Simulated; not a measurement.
# Bi2Rb4Na2F12, r2SCAN: a self-consistent calculation at fixed positions

Program: an electronic-structure code (development build), plane waves with its own PAW datasets. The cell is strained, with displaced atoms. It was generated, and needn't be a real material.

## Input

Lengths are in Å, energies in eV and positions fractional. Keys for the starting density, mixing and convergence are left out.

```yaml
crystal:
  lattice:
    - [-4.475505, -0.328563, 4.884378]
    - [4.216815, 0.145143, 4.625688]
    - [0.473706, 9.269262, -0.18342]
  atoms:
    - { symbol: Bi, position: [0.999233, 0.028062, 0.022906] }
    - { symbol: Bi, position: [0.533707, 0.478716, 0.500679] }
    - { symbol: Rb, position: [0.985832, 0.454864, 0.269515] }
    - { symbol: Rb, position: [0.471853, 0.058476, 0.74056] }
    - { symbol: Rb, position: [0.008553, 0.533052, 0.745901] }
    - { symbol: Rb, position: [0.50074, 0.987266, 0.245918] }
    - { symbol: Na, position: [0.025187, 0.958403, 0.534942] }
    - { symbol: Na, position: [0.453496, 0.499659, 0.01213] }
    - { symbol: F, position: [0.205358, 0.734571, 0.494414] }
    - { symbol: F, position: [0.772105, 0.232684, 0.97845] }
    - { symbol: F, position: [0.020609, 0.011278, 0.269542] }
    - { symbol: F, position: [0.498295, 0.495818, 0.741806] }
    - { symbol: F, position: [0.256465, 0.722593, 0.996537] }
    - { symbol: F, position: [0.728799, 0.231501, 0.490215] }
    - { symbol: F, position: [0.043925, 0.003484, 0.782515] }
    - { symbol: F, position: [0.496234, 0.509164, 0.258389] }
    - { symbol: F, position: [0.21542, 0.228386, 0.992303] }
    - { symbol: F, position: [0.712453, 0.744201, 0.489824] }
    - { symbol: F, position: [0.26203, 0.278214, 0.477805] }
    - { symbol: F, position: [0.748509, 0.753339, 0.004637] }
kpoints:
  mp_grid: { grid: [3, 3, 2], shift: [0.5, 0.0, 0.0] }
magnetization:
  spin_polarized: false
scf:
  occupations: { method: fermi_dirac }
  lower_state_search: "off"
hamiltonian:
  pseudopotentials: { kind: paw }
  xc: r2scan
basis:
  ecutwfc: 500
```

## Result

- Free energy: -50646.0711 eV per cell, -2532.3036 eV per atom (its zero depends on the PAW datasets)
- Energy extrapolated to zero smearing: -50646.0711 eV per cell
- Valence electrons: 168
- k-points at the start of the run: 10
- Spin: not polarised

Electrons near each atom are the smooth valence density's integral over a sphere (radii in Å: Bi 1.40, Rb 1.40, Na 1.40, F 0.96). The spheres may overlap, only waves up to 11 Å⁻¹ are summed, and the values aren't ionic charges.

| Atom | Electrons |
|---|---|
| Bi 1 | 13.00 |
| Bi 2 | 12.88 |
| Rb 3 | 7.46 |
| Rb 4 | 7.45 |
| Rb 5 | 7.44 |
| Rb 6 | 7.44 |
| Na 7 | 8.73 |
| Na 8 | 8.78 |
| F 9 | 6.74 |
| F 10 | 6.82 |
| F 11 | 6.71 |
| F 12 | 6.71 |
| F 13 | 6.75 |
| F 14 | 6.80 |
| F 15 | 6.72 |
| F 16 | 6.72 |
| F 17 | 6.78 |
| F 18 | 6.74 |
| F 19 | 6.72 |
| F 20 | 6.68 |

Long-wave Fourier components of the smooth valence density, as its integral over the cell times exp(-iG·r), in electrons:

| h k l | d, Å | Re | Im |
|---|---|---|---|
| 0 0 1 | 9.226 | -1.52 | -1.61 |
| 1 0 0 | 6.572 | 1.26 | -5.03 |
| 0 1 0 | 6.228 | -1.14 | -4.06 |
| 1 0 -1 | 5.633 | 8.89 | -4.28 |
| 0 1 1 | 5.291 | 11.0 | -1.88 |
| 1 0 1 | 5.110 | 13.3 | -2.76 |
| 0 1 -1 | 5.042 | 11.0 | -2.08 |
| 1 1 0 | 4.747 | 38.2 | -0.42 |
| 0 0 2 | 4.613 | 37.2 | 2.89 |
| 1 -1 0 | 4.324 | 37.1 | -2.22 |
| 1 1 -1 | 4.281 | 5.79 | -5.77 |
| 1 1 1 | 4.163 | -3.94 | -3.98 |
| 1 -1 -1 | 4.081 | -6.04 | 14.3 |
| 1 0 -2 | 3.972 | 1.21 | 0.97 |

This state isn't known to be the ground state.
